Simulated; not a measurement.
# Sc4As4, r2SCAN: a self-consistent calculation at fixed positions

Program: an electronic-structure code (development build), plane waves with its own PAW datasets. The cell is disordered. It was generated, and needn't be a real material.

## Input

Lengths are in Å, energies in eV and positions fractional. Keys for the starting density, mixing and convergence are left out.

```yaml
crystal:
  lattice:
    - [5.877874, 0.192442, -0.040982]
    - [-1.421405, 4.661068, -0.976535]
    - [0.792969, 0.086517, 6.004803]
  atoms:
    - { symbol: Sc, position: [0.049789, 0.178457, 0.978896] }
    - { symbol: Sc, position: [0.765746, 0.574082, 0.816909] }
    - { symbol: Sc, position: [0.491746, 0.95658, 0.682171] }
    - { symbol: Sc, position: [0.241272, 0.341746, 0.523845] }
    - { symbol: As, position: [0.157048, 0.754062, 0.142774] }
    - { symbol: As, position: [0.491892, 0.161332, 0.134332] }
    - { symbol: As, position: [0.547468, 0.675778, 0.24397] }
    - { symbol: As, position: [0.79756, 0.250394, 0.390499] }
kpoints:
  mp_grid: { grid: [3, 4, 3], shift: [0.0, 0.0, 0.0] }
magnetization:
  spin_polarized: false
scf:
  occupations: { method: fermi_dirac }
  lower_state_search: "off"
hamiltonian:
  pseudopotentials: { kind: paw }
  xc: r2scan
basis:
  ecutwfc: 500
```

## Result

- Free energy: -28021.6789 eV per cell, -3502.7099 eV per atom (its zero depends on the PAW datasets)
- Energy extrapolated to zero smearing: -28021.5571 eV per cell
- Valence electrons: 104
- k-points at the start of the run: 19
- Spin: not polarised

Electrons near each atom are the smooth valence density's integral over a sphere (radii in Å: Sc 1.40, As 1.40). The spheres may overlap, only waves up to 11 Å⁻¹ are summed, and the values aren't ionic charges.

| Atom | Electrons |
|---|---|
| Sc 1 | 9.57 |
| Sc 2 | 9.52 |
| Sc 3 | 9.61 |
| Sc 4 | 9.54 |
| As 5 | 14.15 |
| As 6 | 14.47 |
| As 7 | 14.25 |
| As 8 | 14.28 |

Long-wave Fourier components of the smooth valence density, as the integral over the cell of the density times exp(-iG·r), in electrons:

| h k l | d, Å | Re | Im |
|---|---|---|---|
| 0 0 1 | 5.895 | 7.27 | -22.6 |
| 1 0 0 | 5.673 | -13.6 | 1.55 |
| 0 1 0 | 4.715 | 0.94 | -8.12 |
| 1 0 1 | 4.245 | 0.87 | 0.83 |
| 1 -1 0 | 4.133 | -11.7 | -0.47 |
| 0 1 -1 | 4.092 | 4.13 | 9.58 |
| 1 0 -1 | 3.946 | 6.11 | -13.9 |
| 1 -1 1 | 3.809 | 3.83 | -7.67 |
| 0 1 1 | 3.375 | 6.83 | 10.1 |
| 1 1 0 | 3.269 | 0.01 | -10.4 |
| 1 -1 -1 | 3.075 | 1.02 | -20.9 |
| 1 1 -1 | 2.979 | -4.17 | 19.4 |
| 0 0 2 | 2.947 | -7.65 | -10.8 |
| 2 0 0 | 2.837 | 5.01 | -10.3 |

This state isn't known to be the ground state.
